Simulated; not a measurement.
# Ni4S8Tm4, BLYP: a self-consistent calculation at fixed positions

Program: an electronic-structure code (development build), plane waves with its own PAW datasets. The cell is a known structure type with other elements put in, then strained and with its atoms displaced. It was generated, and needn't be a real material.

## Input

Lengths are in Å, energies in eV and positions fractional. Keys for the starting density, mixing and convergence are left out.

```yaml
crystal:
  lattice:
    - [13.186923, 0.034378, -0.005401]
    - [0.010211, 3.95375, -0.006055]
    - [-0.002547, -0.009616, 6.152836]
  atoms:
    - { symbol: Ni, position: [0.448725, 0.223371, 0.388069] }
    - { symbol: Ni, position: [0.060397, 0.771593, 0.891761] }
    - { symbol: Ni, position: [0.951851, 0.241464, 0.091174] }
    - { symbol: Ni, position: [0.561782, 0.751598, 0.614149] }
    - { symbol: S, position: [0.457398, 0.270714, 0.759222] }
    - { symbol: S, position: [0.037793, 0.740035, 0.267631] }
    - { symbol: S, position: [0.962296, 0.287496, 0.725846] }
    - { symbol: S, position: [0.533642, 0.732643, 0.244472] }
    - { symbol: S, position: [0.28692, 0.259848, 0.23547] }
    - { symbol: S, position: [0.213381, 0.742101, 0.712803] }
    - { symbol: S, position: [0.793907, 0.226147, 0.265975] }
    - { symbol: S, position: [0.696132, 0.72792, 0.784592] }
    - { symbol: Tm, position: [0.141933, 0.261649, 0.484105] }
    - { symbol: Tm, position: [0.360664, 0.751183, 0.000464] }
    - { symbol: Tm, position: [0.626945, 0.25844, 0.002611] }
    - { symbol: Tm, position: [0.86519, 0.770582, 0.504812] }
kpoints:
  mp_grid: { grid: [2, 5, 3], shift: [0.0, 0.5, 0.0] }
magnetization:
  spin_polarized: false
scf:
  occupations: { method: cold, width: 0.0173 }
  lower_state_search: "off"
hamiltonian:
  pseudopotentials: { kind: paw }
  xc: blyp
basis:
  ecutwfc: 420
```

## Result

- Free energy: -82400.8548 eV per cell, -5150.0534 eV per atom (its zero depends on the PAW datasets)
- Energy extrapolated to zero smearing: -82400.8552 eV per cell
- Valence electrons: 212
- k-points at the start of the run: 16
- Spin: not polarised

Electrons near each atom are the smooth valence density's integral over a sphere (radii in Å: Ni 1.38, S 1.32, Tm 1.40). The spheres may overlap, only waves up to 11 Å⁻¹ are summed, and the values aren't ionic charges.

| Atom | Electrons |
|---|---|
| Ni 1 | 17.54 |
| Ni 2 | 17.45 |
| Ni 3 | 17.50 |
| Ni 4 | 17.73 |
| S 5 | 5.44 |
| S 6 | 5.44 |
| S 7 | 5.44 |
| S 8 | 5.47 |
| S 9 | 5.54 |
| S 10 | 5.50 |
| S 11 | 5.45 |
| S 12 | 5.65 |
| Tm 13 | 21.04 |
| Tm 14 | 20.96 |
| Tm 15 | 21.03 |
| Tm 16 | 20.95 |

Long-wave Fourier components of the smooth valence density, as its integral over the cell times exp(-iG·r), in electrons:

| h k l | d, Å | Re | Im |
|---|---|---|---|
| 1 0 0 | 13.187 | -1.27 | -2.56 |
| 2 0 0 | 6.593 | 40.7 | -3.72 |
| 0 0 1 | 6.153 | 0.84 | -0.44 |
| 1 0 -1 | 5.577 | -4.17 | -0.67 |
| 1 0 1 | 5.574 | -9.50 | -0.84 |
| 2 0 -1 | 4.500 | -19.5 | -0.66 |
| 2 0 1 | 4.497 | 26.9 | -0.66 |
| 3 0 0 | 4.396 | -0.50 | 6.21 |
| 0 1 0 | 3.954 | 3.26 | 0.10 |
| 1 1 0 | 3.793 | 0.54 | 1.78 |
| 1 -1 0 | 3.782 | 2.55 | 0.32 |
| 3 0 -1 | 3.578 | 84.2 | -3.94 |
| 3 0 1 | 3.575 | 77.4 | 1.77 |
| 2 1 0 | 3.399 | -14.7 | 1.85 |

This state isn't known to be the ground state.
